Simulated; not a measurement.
# Ga4Ti2Lu, PBE: a self-consistent calculation at fixed positions

Program: an electronic-structure code (development build), plane waves with its own PAW datasets. The cell is a known structure type with other elements put in, at an estimated volume. It was generated, and needn't be a real material.

## Input

Lengths are in Å, energies in eV and positions fractional. Keys for the starting density, mixing and convergence are left out.

```yaml
crystal:
  lattice:
    - [0.0, 0.0, 5.493161]
    - [3.367197, -3.367197, 2.746581]
    - [3.367197, 3.367197, -2.746581]
  atoms:
    - { symbol: Ga, position: [0.3, 0.0, 0.6] }
    - { symbol: Ga, position: [0.3, 0.4, 0.0] }
    - { symbol: Ga, position: [0.7, 0.0, 0.4] }
    - { symbol: Ga, position: [0.7, 0.6, 0.0] }
    - { symbol: Ti, position: [0.75, 0.5, 0.5] }
    - { symbol: Ti, position: [0.25, 0.5, 0.5] }
    - { symbol: Lu, position: [0.0, 0.0, 0.0] }
kpoints:
  mp_grid: { grid: [4, 4, 4], shift: [0.0, 0.5, 0.5] }
magnetization:
  spin_polarized: false
scf:
  occupations: { method: gaussian, width: 0.146 }
  lower_state_search: "off"
hamiltonian:
  pseudopotentials: { kind: paw }
  xc: pbe
basis:
  ecutwfc: 420
```

## Result

- Free energy: -34867.4673 eV per cell, -4981.0668 eV per atom (its zero depends on the PAW datasets)
- Energy extrapolated to zero smearing: -34867.4393 eV per cell
- Valence electrons: 101
- k-points at the start of the run: 11
- Spin: not polarised

Electrons near each atom are the smooth valence density's integral over a sphere (radii in Å: Ga 1.40, Ti 1.40, Lu 1.40). The spheres may overlap, only waves up to 11 Å⁻¹ are summed, and the values aren't ionic charges.

| Atom | Electrons |
|---|---|
| Ga 1 | 12.20 |
| Ga 2 | 12.20 |
| Ga 3 | 12.20 |
| Ga 4 | 12.20 |
| Ti 5 | 10.89 |
| Ti 6 | 10.89 |
| Lu 7 | 22.79 |

Long-wave Fourier components of the smooth valence density, as its integral over the cell times exp(-iG·r), in electrons:

| h k l | d, Å | Re | Im |
|---|---|---|---|
| 0 0 1 | 4.762 | 5.91 | 0.00 |
| 0 1 0 | 4.762 | 5.91 | 0.00 |
| 1 0 0 | 4.257 | 7.14 | 0.00 |
| 1 1 0 | 4.257 | 7.14 | 0.00 |
| 1 0 -1 | 4.257 | 7.14 | 0.00 |
| 1 1 -1 | 4.257 | 7.14 | 0.00 |
| 0 1 -1 | 3.367 | 2.90 | 0.00 |
| 0 1 1 | 3.367 | 2.90 | 0.00 |
| 2 1 -1 | 2.747 | 37.7 | 0.00 |
| 1 0 1 | 2.641 | 24.2 | 0.00 |
| 1 0 -2 | 2.641 | 24.2 | 0.00 |
| 1 1 1 | 2.641 | 24.2 | 0.00 |
| 1 1 -2 | 2.641 | 24.2 | 0.00 |
| 1 2 0 | 2.641 | 24.2 | 0.00 |

This state isn't known to be the ground state.
